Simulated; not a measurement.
# Ba2Ti2O6, r2SCAN +U: a self-consistent calculation at fixed positions

Program: an electronic-structure code (development build), plane waves with its own PAW datasets. The cell matches entry 9014492 of the Crystallography Open Database, at 1.030 times its volume per atom.

## Input

Lengths are in Å, energies in eV and positions fractional. Keys for the starting density, mixing and convergence are left out.

```yaml
crystal:
  lattice:
    - [-4.02246947, 2.86550957, 2.87565967]
    - [0.0, -2.86550957, 2.87565967]
    - [-4.02246947, -2.86550957, -2.87565967]
  atoms:
    - { symbol: Ba, position: [0.0, 0.0, 0.0] }
    - { symbol: Ba, position: [0.5, 0.0, 0.5] }
    - { symbol: Ti, position: [0.0085, 0.517, 0.4915] }
    - { symbol: Ti, position: [0.5085, 0.517, 0.9915] }
    - { symbol: O, position: [0.2445, 0.489, 0.7555] }
    - { symbol: O, position: [0.7445, 0.489, 0.2555] }
    - { symbol: O, position: [0.002265, 0.99233, 0.497735] }
    - { symbol: O, position: [0.502265, 0.99233, 0.997735] }
    - { symbol: O, position: [0.246165, 0.50453, 0.253835] }
    - { symbol: O, position: [0.746165, 0.50453, 0.753835] }
kpoints:
  mp_grid: { grid: [3, 5, 3], shift: [0.0, 0.5, 0.0] }
magnetization:
  spin_polarized: false
scf:
  occupations: { method: fermi_dirac }
hamiltonian:
  pseudopotentials: { kind: paw }
  xc: r2scan
  hubbard: { projectors: atomic, sites: [{ species: Ti, l: d, u_eff: 3.72 }] }
basis:
  ecutwfc: 500
```

## Result

- Free energy: -20359.2327 eV per cell, -2035.9233 eV per atom (its zero depends on the PAW datasets)
- Energy extrapolated to zero smearing: -20359.2327 eV per cell
- Valence electrons: 80
- k-points at the start of the run: 16
- Spin: not polarised

Electrons near each atom are the smooth valence density's integral over a sphere (radii in Å: Ba 1.40, Ti 1.40, O 0.95). The spheres may overlap, only waves up to 11 Å⁻¹ are summed, and the values aren't ionic charges.

| Atom | Electrons |
|---|---|
| Ba 1 | 7.42 |
| Ba 2 | 7.42 |
| Ti 3 | 11.48 |
| Ti 4 | 11.48 |
| O 5 | 5.74 |
| O 6 | 5.74 |
| O 7 | 5.74 |
| O 8 | 5.74 |
| O 9 | 5.74 |
| O 10 | 5.74 |

Eigenvalues of the Hubbard occupation matrices (for one spin):

- Ti 3 3d: 0.27 0.27 0.28 0.47 0.47
- Ti 4 3d: 0.27 0.27 0.28 0.47 0.47

Long-wave Fourier components of the smooth valence density, as its integral over the cell times exp(-iG·r), in electrons:

| h k l | d, Å | Re | Im |
|---|---|---|---|
| 0 1 0 | 4.060 | -16.9 | 1.95 |
| 1 0 -1 | 4.060 | -16.9 | 1.95 |
| 1 0 1 | 4.022 | -17.0 | 0.00 |
| 1 1 -1 | 2.876 | 10.7 | -2.11 |
| 1 -1 -1 | 2.865 | 11.1 | 0.00 |
| 0 0 2 | 2.857 | 10.9 | 2.78 |
| 1 1 1 | 2.857 | 10.9 | -2.78 |
| 1 -1 1 | 2.857 | 10.9 | 2.78 |
| 2 0 0 | 2.857 | 10.9 | -2.78 |
| 0 1 -2 | 2.339 | 14.8 | 3.80 |
| 2 1 0 | 2.339 | 14.8 | 3.80 |
| 0 1 2 | 2.334 | 14.5 | 0.00 |
| 2 -1 0 | 2.334 | 14.5 | 0.00 |
| 0 2 0 | 2.030 | 30.1 | -0.91 |

This state isn't known to be the ground state.
